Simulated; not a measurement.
# LuO6RuBa2, PBEsol: a self-consistent calculation at fixed positions

Program: an electronic-structure code (development build), plane waves with its own PAW datasets. The cell is strained, with displaced atoms. It was generated, and needn't be a real material.

## Input

Lengths are in Å, energies in eV and positions fractional. Keys for the starting density, mixing and convergence are left out.

```yaml
crystal:
  lattice:
    - [0.024877, 4.19523, 4.138878]
    - [4.088916, 0.095701, 4.068054]
    - [4.142922, 4.178412, 0.041695]
  atoms:
    - { symbol: Lu, position: [0.005312, 0.994341, 0.997153] }
    - { symbol: O, position: [0.73467, 0.25993, 0.265803] }
    - { symbol: O, position: [0.270401, 0.730313, 0.262018] }
    - { symbol: O, position: [0.253689, 0.727947, 0.748093] }
    - { symbol: O, position: [0.736586, 0.261569, 0.729676] }
    - { symbol: O, position: [0.272951, 0.266381, 0.721049] }
    - { symbol: O, position: [0.749099, 0.73214, 0.25038] }
    - { symbol: Ru, position: [0.499304, 0.494195, 0.500572] }
    - { symbol: Ba, position: [0.257045, 0.257881, 0.240478] }
    - { symbol: Ba, position: [0.759585, 0.74878, 0.744195] }
kpoints:
  mp_grid: { grid: [4, 4, 4], shift: [0.0, 0.0, 0.5] }
magnetization:
  spin_polarized: false
scf:
  occupations: { method: cold, width: 0.0108 }
  lower_state_search: "off"
hamiltonian:
  pseudopotentials: { kind: paw }
  xc: pbesol
basis:
  ecutwfc: 420
```

## Result

- Free energy: -35527.9529 eV per cell, -3552.7953 eV per atom (its zero depends on the PAW datasets)
- Energy extrapolated to zero smearing: -35527.9529 eV per cell
- Valence electrons: 97
- k-points at the start of the run: 32
- Spin: not polarised

Electrons near each atom are the smooth valence density's integral over a sphere (radii in Å: Lu 1.40, O 0.95, Ru 1.40, Ba 1.40). The spheres may overlap, only waves up to 11 Å⁻¹ are summed, and the values aren't ionic charges.

| Atom | Electrons |
|---|---|
| Lu 1 | 23.38 |
| O 2 | 5.68 |
| O 3 | 5.68 |
| O 4 | 5.68 |
| O 5 | 5.67 |
| O 6 | 5.72 |
| O 7 | 5.68 |
| Ru 8 | 16.14 |
| Ba 9 | 7.39 |
| Ba 10 | 7.39 |

Long-wave Fourier components of the smooth valence density, as its integral over the cell times exp(-iG·r), in electrons:

| h k l | d, Å | Re | Im |
|---|---|---|---|
| 1 1 1 | 4.805 | 5.29 | -0.10 |
| 1 0 0 | 4.768 | 5.88 | -0.68 |
| 0 0 1 | 4.741 | 5.84 | 0.31 |
| 0 1 0 | 4.659 | 4.73 | 0.26 |
| 1 0 1 | 4.137 | 31.6 | -0.16 |
| 0 1 1 | 4.103 | 31.3 | 2.74 |
| 1 1 0 | 4.081 | 31.5 | 2.79 |
| 2 1 1 | 2.946 | 24.3 | 0.57 |
| 1 1 2 | 2.942 | 24.2 | 1.75 |
| 1 0 -1 | 2.905 | 23.9 | -1.19 |
| 1 -1 0 | 2.885 | 23.7 | -1.88 |
| 1 2 1 | 2.883 | 23.7 | 0.94 |
| 0 1 -1 | 2.866 | 23.6 | 1.68 |
| 2 1 2 | 2.521 | 8.71 | -0.19 |

This state isn't known to be the ground state.
